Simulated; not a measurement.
# Mn2Se2, PBE +U: a self-consistent calculation at fixed positions

Program: an electronic-structure code (development build), plane waves with its own PAW datasets. The cell is a known structure type with other elements put in, at an estimated volume. It was generated, and needn't be a real material.

## Input

Lengths are in Å, energies in eV and positions fractional. Keys for the starting density, mixing and convergence are left out.

```yaml
crystal:
  lattice:
    - [2.70435398, 2.70435398, 0.0]
    - [-2.70435398, 2.70435398, 0.0]
    - [0.0, 0.0, 5.40870796]
  atoms:
    - { symbol: Mn, position: [0.0, 0.0, 0.0], spin: 5.0 }
    - { symbol: Mn, position: [0.5, 0.5, 0.5], spin: -5.0 }
    - { symbol: Se, position: [0.0, 0.0, 0.5] }
    - { symbol: Se, position: [0.5, 0.5, 0.0] }
kpoints:
  mp_grid: { grid: [5, 5, 4], shift: [0.0, 0.0, 0.0] }
magnetization:
  spin_polarized: true
scf:
  occupations: { method: fermi_dirac }
hamiltonian:
  pseudopotentials: { kind: paw }
  xc: pbe
  hubbard:
    projectors: all-electron-ortho-atomic
    sites: [{ species: Mn, l: d, u_eff: 6.46 }]
basis:
  ecutwfc: 420
```

## Result

- Free energy: -18734.9966 eV per cell, -4683.7491 eV per atom (its zero depends on the PAW datasets)
- Energy extrapolated to zero smearing: -18734.9960 eV per cell
- Valence electrons: 62
- k-points at the start of the run: 18
- Spin: collinear
- Total spin moment of the cell: about 0.0 μB

Electrons near each atom are the smooth valence density's integral over a sphere (radii in Å: Mn 1.40, Se 1.40). The spheres may overlap, only waves up to 11 Å⁻¹ are summed, and the values aren't ionic charges. The spin moments are the program's own, from other spheres that don't overlap.

| Atom | Electrons | Spin moment, μB |
|---|---|---|
| Mn 1 | 13.87 | 4.59 |
| Mn 2 | 13.87 | -4.59 |
| Se 3 | 15.25 | -0.01 |
| Se 4 | 15.25 | 0.01 |

Long-wave Fourier components of the smooth valence density, as its integral over the cell times exp(-iG·r), in electrons:

| h k l | d, Å | Re | Im |
|---|---|---|---|
| 0 1 1 | 3.123 | -1.48 | 0.00 |
| 0 1 -1 | 3.123 | -1.48 | 0.00 |
| 1 0 1 | 3.123 | -1.48 | 0.00 |
| 1 0 -1 | 3.123 | -1.48 | 0.00 |
| 0 0 2 | 2.704 | 39.6 | 0.00 |
| 1 1 0 | 2.704 | 39.6 | 0.00 |
| 1 -1 0 | 2.704 | 39.6 | 0.00 |
| 0 2 0 | 1.912 | 29.2 | 0.00 |
| 1 1 2 | 1.912 | 29.2 | 0.00 |
| 1 1 -2 | 1.912 | 29.2 | 0.00 |
| 1 -1 2 | 1.912 | 29.2 | 0.00 |
| 1 -1 -2 | 1.912 | 29.2 | 0.00 |
| 2 0 0 | 1.912 | 29.2 | 0.00 |
| 0 1 3 | 1.631 | -0.37 | 0.00 |

This state isn't known to be the ground state.
